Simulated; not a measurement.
# NaWO3, PBE with spin-orbit coupling: a self-consistent calculation at fixed positions

Program: an electronic-structure code (development build), plane waves with its own PAW datasets. The cell matches entry 4124869 of the Crystallography Open Database, at 1.018 times its volume per atom.

## Input

Lengths are in Å, energies in eV and positions fractional. Keys for the starting density, mixing and convergence are left out.

```yaml
crystal:
  lattice:
    - [3.88241159, 0.0, 0.0]
    - [0.0, 3.88241159, 0.0]
    - [0.0, 0.0, 3.88241159]
  atoms:
    - { symbol: Na, position: [0.0, 0.0, 0.0] }
    - { symbol: W, position: [0.5, 0.5, 0.5], spin: 1, spin_axis: [0.0, 0.0, 1.0] }
    - { symbol: O, position: [0.5, 0.5, 0.0] }
    - { symbol: O, position: [0.0, 0.5, 0.5] }
    - { symbol: O, position: [0.5, 0.0, 0.5] }
kpoints:
  mp_grid: { grid: [5, 5, 5], shift: [0.0, 0.0, 0.0] }
magnetization:
  noncollinear: true
  spin_orbit: true
scf:
  occupations: { method: fermi_dirac }
hamiltonian:
  pseudopotentials: { kind: paw_fr }
  xc: pbe
basis:
  ecutwfc: 420
```

## Result

- Free energy: -13601.2918 eV per cell, -2720.2584 eV per atom (its zero depends on the PAW datasets)
- Energy extrapolated to zero smearing: -13601.2661 eV per cell
- Valence electrons: 41
- k-points at the start of the run: 18
- Spin: spinor wavefunctions, with every site's spin moment under 0.01 μB

Electrons near each atom are the smooth valence density's integral over a sphere (radii in Å: Na 1.40, W 1.40, O 0.95). The spheres may overlap, only waves up to 11 Å⁻¹ are summed, and the values aren't ionic charges.

| Atom | Electrons |
|---|---|
| Na 1 | 8.23 |
| W 2 | 13.38 |
| O 3 | 5.81 |
| O 4 | 5.81 |
| O 5 | 5.81 |

Long-wave Fourier components of the smooth valence density, as its integral over the cell times exp(-iG·r), in electrons:

| h k l | d, Å | Re | Im |
|---|---|---|---|
| 0 0 1 | 3.882 | -6.88 | 0.00 |
| 0 1 0 | 3.882 | -6.88 | 0.00 |
| 1 0 0 | 3.882 | -6.88 | 0.00 |
| 0 1 1 | 2.745 | 8.61 | 0.00 |
| 0 1 -1 | 2.745 | 8.61 | 0.00 |
| 1 0 1 | 2.745 | 8.61 | 0.00 |
| 1 0 -1 | 2.745 | 8.61 | 0.00 |
| 1 1 0 | 2.745 | 8.61 | 0.00 |
| 1 -1 0 | 2.745 | 8.61 | 0.00 |
| 1 1 1 | 2.241 | 11.4 | 0.00 |
| 1 1 -1 | 2.241 | 11.4 | 0.00 |
| 1 -1 1 | 2.241 | 11.4 | 0.00 |
| 1 -1 -1 | 2.241 | 11.4 | 0.00 |
| 0 0 2 | 1.941 | 17.6 | 0.00 |

This state isn't known to be the ground state.
